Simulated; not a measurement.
# BEuRh3, a composed functional: a self-consistent calculation at fixed positions

Program: an electronic-structure code (development build), plane waves with its own PAW datasets. The cell is a slab in vacuum. It was generated, and needn't be a real material.

## Input

Lengths are in Å, energies in eV and positions fractional. Keys for the starting density, mixing and convergence are left out.

```yaml
crystal:
  lattice:
    - [6.231708, 0.0, 0.0]
    - [0.062596, 4.442176, 0.0]
    - [0.0, 0.0, 18.88151599]
  atoms:
    - { symbol: B, position: [0.105941, 0.474152, 0.54723123] }
    - { symbol: Eu, position: [0.62721, 0.955059, 0.54982428] }
    - { symbol: Rh, position: [0.918192, 0.520008, 0.46429529] }
    - { symbol: Rh, position: [0.115949, 0.001638, 0.54723066] }
    - { symbol: Rh, position: [0.387059, 0.514241, 0.45017572] }
kpoints:
  mp_grid: { grid: [3, 4, 1], shift: [0.0, 0.5, 0.0] }
magnetization:
  spin_polarized: false
scf:
  occupations: { method: fermi_dirac }
hamiltonian:
  pseudopotentials: { kind: paw }
  xc: { exchange: r2scan, correlation: pbesol }
efield:
  axis: 3
  dipole_correction: true
basis:
  ecutwfc: 500
```

## Result

- Free energy: -28204.7167 eV per cell, -5640.9433 eV per atom (its zero depends on the PAW datasets)
- Energy extrapolated to zero smearing: -28204.5657 eV per cell
- Valence electrons: 71
- k-points at the start of the run: 6
- Spin: not polarised

Electrons near each atom are the smooth valence density's integral over a sphere (radii in Å: B 1.15, Eu 1.40, Rh 1.40). The spheres may overlap, only waves up to 11 Å⁻¹ are summed, and the values aren't ionic charges.

| Atom | Electrons |
|---|---|
| B 1 | 2.74 |
| Eu 2 | 14.58 |
| Rh 3 | 16.14 |
| Rh 4 | 16.13 |
| Rh 5 | 15.85 |

Long-wave Fourier components of the smooth valence density, as its integral over the cell times exp(-iG·r), in electrons:

| h k l | d, Å | Re | Im |
|---|---|---|---|
| 0 0 1 | 18.881 | -67.1 | 1.96 |
| 0 0 2 | 9.441 | 56.3 | -3.31 |
| 0 0 3 | 6.294 | -40.8 | 3.71 |
| 1 0 0 | 6.231 | 5.19 | -4.00 |
| 1 0 1 | 5.917 | -6.21 | 5.17 |
| 1 0 -1 | 5.917 | -4.18 | 2.05 |
| 1 0 2 | 5.200 | 7.01 | -5.24 |
| 1 0 -2 | 5.200 | 3.42 | 0.17 |
| 0 0 4 | 4.720 | 23.6 | -3.15 |
| 0 1 0 | 4.442 | -3.49 | 5.90 |
| 1 0 3 | 4.428 | -7.40 | 4.25 |
| 1 0 -3 | 4.428 | -3.06 | -2.14 |
| 0 1 1 | 4.324 | 3.42 | 8.33 |
| 0 1 -1 | 4.324 | 3.70 | -19.5 |

This state isn't known to be the ground state.
